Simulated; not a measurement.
# Ru4Er6Si4, a composed functional: a self-consistent calculation at fixed positions

Program: an electronic-structure code (development build), plane waves with its own PAW datasets. The cell is a known structure type with other elements put in, at an estimated volume. It was generated, and needn't be a real material.

## Input

Lengths are in Å, energies in eV and positions fractional. Keys for the starting density, mixing and convergence are left out.

```yaml
crystal:
  lattice:
    - [3.928339, 0.0, 0.0]
    - [1.96417, -5.07868, 0.0]
    - [0.0, 0.0, -12.729108]
  atoms:
    - { symbol: Ru, position: [0.81472, 0.37056, 0.75] }
    - { symbol: Ru, position: [0.18528, 0.62944, 0.25] }
    - { symbol: Er, position: [0.5176, 0.9648, 0.75] }
    - { symbol: Er, position: [0.4824, 0.0352, 0.25] }
    - { symbol: Si, position: [0.9393, 0.1214, 0.9112] }
    - { symbol: Si, position: [0.0607, 0.8786, 0.4112] }
    - { symbol: Si, position: [0.0607, 0.8786, 0.0888] }
    - { symbol: Si, position: [0.9393, 0.1214, 0.5888] }
    - { symbol: Ru, position: [0.5, 0.0, 0.0] }
    - { symbol: Ru, position: [0.5, 0.0, 0.5] }
    - { symbol: Er, position: [0.22592, 0.54816, 0.89607] }
    - { symbol: Er, position: [0.77408, 0.45184, 0.39607] }
    - { symbol: Er, position: [0.77408, 0.45184, 0.10393] }
    - { symbol: Er, position: [0.22592, 0.54816, 0.60393] }
kpoints:
  mp_grid: { grid: [5, 4, 2], shift: [0.5, 0.0, 0.0] }
magnetization:
  spin_polarized: false
scf:
  occupations: { method: fermi_dirac }
  lower_state_search: "off"
hamiltonian:
  pseudopotentials: { kind: paw }
  xc:
    exchange: { pbe: { weight: 1.0, kappa: 1.03, mu: 0.1213 } }
    correlation: pbesol
basis:
  ecutwfc: 420
```

## Result

- Free energy: -97585.4647 eV per cell, -6970.3903 eV per atom (its zero depends on the PAW datasets)
- Energy extrapolated to zero smearing: -97583.9093 eV per cell
- Valence electrons: 212
- k-points at the start of the run: 22
- Spin: not polarised

Electrons near each atom are the smooth valence density's integral over a sphere (radii in Å: Ru 1.40, Er 1.40, Si 1.40). The spheres may overlap, only waves up to 11 Å⁻¹ are summed, and the values aren't ionic charges.

| Atom | Electrons |
|---|---|
| Ru 1 | 15.43 |
| Ru 2 | 15.43 |
| Er 3 | 20.18 |
| Er 4 | 20.18 |
| Si 5 | 3.94 |
| Si 6 | 3.94 |
| Si 7 | 3.94 |
| Si 8 | 3.94 |
| Ru 9 | 15.56 |
| Ru 10 | 15.56 |
| Er 11 | 20.18 |
| Er 12 | 20.18 |
| Er 13 | 20.18 |
| Er 14 | 20.18 |

Long-wave Fourier components of the smooth valence density, as its integral over the cell times exp(-iG·r), in electrons:

| h k l | d, Å | Re | Im |
|---|---|---|---|
| 0 0 2 | 6.365 | -13.4 | 0.00 |
| 0 1 0 | 5.079 | -18.8 | 0.00 |
| 0 1 1 | 4.717 | 1.39 | 0.00 |
| 0 1 -1 | 4.717 | -1.39 | 0.00 |
| 0 1 2 | 3.970 | -7.28 | 0.00 |
| 0 1 -2 | 3.970 | -7.28 | 0.00 |
| 1 0 0 | 3.664 | -30.0 | 0.00 |
| 1 1 0 | 3.664 | -30.0 | 0.00 |
| 1 0 1 | 3.521 | 13.3 | 0.00 |
| 1 0 -1 | 3.521 | -13.3 | 0.00 |
| 1 1 1 | 3.521 | -13.3 | 0.00 |
| 1 1 -1 | 3.521 | 13.3 | 0.00 |
| 0 1 3 | 3.256 | -21.7 | 0.00 |
| 0 1 -3 | 3.256 | 21.7 | 0.00 |

This state isn't known to be the ground state.
